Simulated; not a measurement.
# InKRb2F6, r2SCAN: a self-consistent calculation at fixed positions

Program: an electronic-structure code (development build), plane waves with its own PAW datasets. The cell is strained, with displaced atoms. It was generated, and needn't be a real material.

## Input

Lengths are in Å, energies in eV and positions fractional. Keys for the starting density, mixing and convergence are left out.

```yaml
crystal:
  lattice:
    - [-0.124487, 4.591001, 4.721452]
    - [4.528119, -0.003908, 4.600873]
    - [4.558479, 4.500781, -0.034268]
  atoms:
    - { symbol: In, position: [0.981852, 0.978126, 0.956634] }
    - { symbol: K, position: [0.501152, 0.478658, 0.542907] }
    - { symbol: Rb, position: [0.247581, 0.230828, 0.252713] }
    - { symbol: Rb, position: [0.705865, 0.789443, 0.756992] }
    - { symbol: F, position: [0.229826, 0.265239, 0.74356] }
    - { symbol: F, position: [0.76316, 0.768155, 0.2166] }
    - { symbol: F, position: [0.794018, 0.22807, 0.197492] }
    - { symbol: F, position: [0.272325, 0.760216, 0.787255] }
    - { symbol: F, position: [0.233235, 0.765253, 0.264543] }
    - { symbol: F, position: [0.778989, 0.166568, 0.77102] }
kpoints:
  mp_grid: { grid: [4, 4, 4], shift: [0.0, 0.0, 0.0] }
magnetization:
  spin_polarized: false
scf:
  occupations: { method: fermi_dirac }
  lower_state_search: "off"
hamiltonian:
  pseudopotentials: { kind: paw }
  xc: r2scan
basis:
  ecutwfc: 500
```

## Result

- Free energy: -18578.4553 eV per cell, -1857.8455 eV per atom (its zero depends on the PAW datasets)
- Energy extrapolated to zero smearing: -18578.4553 eV per cell
- Valence electrons: 82
- k-points at the start of the run: 36
- Spin: not polarised

Electrons near each atom are the smooth valence density's integral over a sphere (radii in Å: In 1.40, K 1.40, Rb 1.40, F 0.96). The spheres may overlap, only waves up to 11 Å⁻¹ are summed, and the values aren't ionic charges.

| Atom | Electrons |
|---|---|
| In 1 | 12.06 |
| K 2 | 7.98 |
| Rb 3 | 7.43 |
| Rb 4 | 7.45 |
| F 5 | 6.69 |
| F 6 | 6.74 |
| F 7 | 6.68 |
| F 8 | 6.78 |
| F 9 | 6.67 |
| F 10 | 6.88 |

Long-wave Fourier components of the smooth valence density, as the integral over the cell of the density times exp(-iG·r), in electrons:

| h k l | d, Å | Re | Im |
|---|---|---|---|
| 1 0 0 | 5.451 | 5.52 | 0.62 |
| 0 0 1 | 5.310 | 8.23 | 4.76 |
| 0 1 0 | 5.267 | 10.9 | 1.19 |
| 1 1 1 | 5.260 | 3.45 | 5.11 |
| 1 1 0 | 4.676 | 16.4 | 3.33 |
| 0 1 1 | 4.603 | 16.9 | 4.54 |
| 1 0 1 | 4.547 | 16.0 | 2.18 |
| 1 0 -1 | 3.336 | 12.0 | 6.67 |
| 2 1 1 | 3.290 | 8.45 | 1.01 |
| 1 -1 0 | 3.268 | 12.3 | 7.74 |
| 0 1 -1 | 3.230 | 11.6 | -0.24 |
| 1 2 1 | 3.227 | 8.41 | 9.17 |
| 1 1 2 | 3.203 | 9.88 | 6.81 |
| 2 1 0 | 2.854 | 0.23 | 2.14 |

This state isn't known to be the ground state.
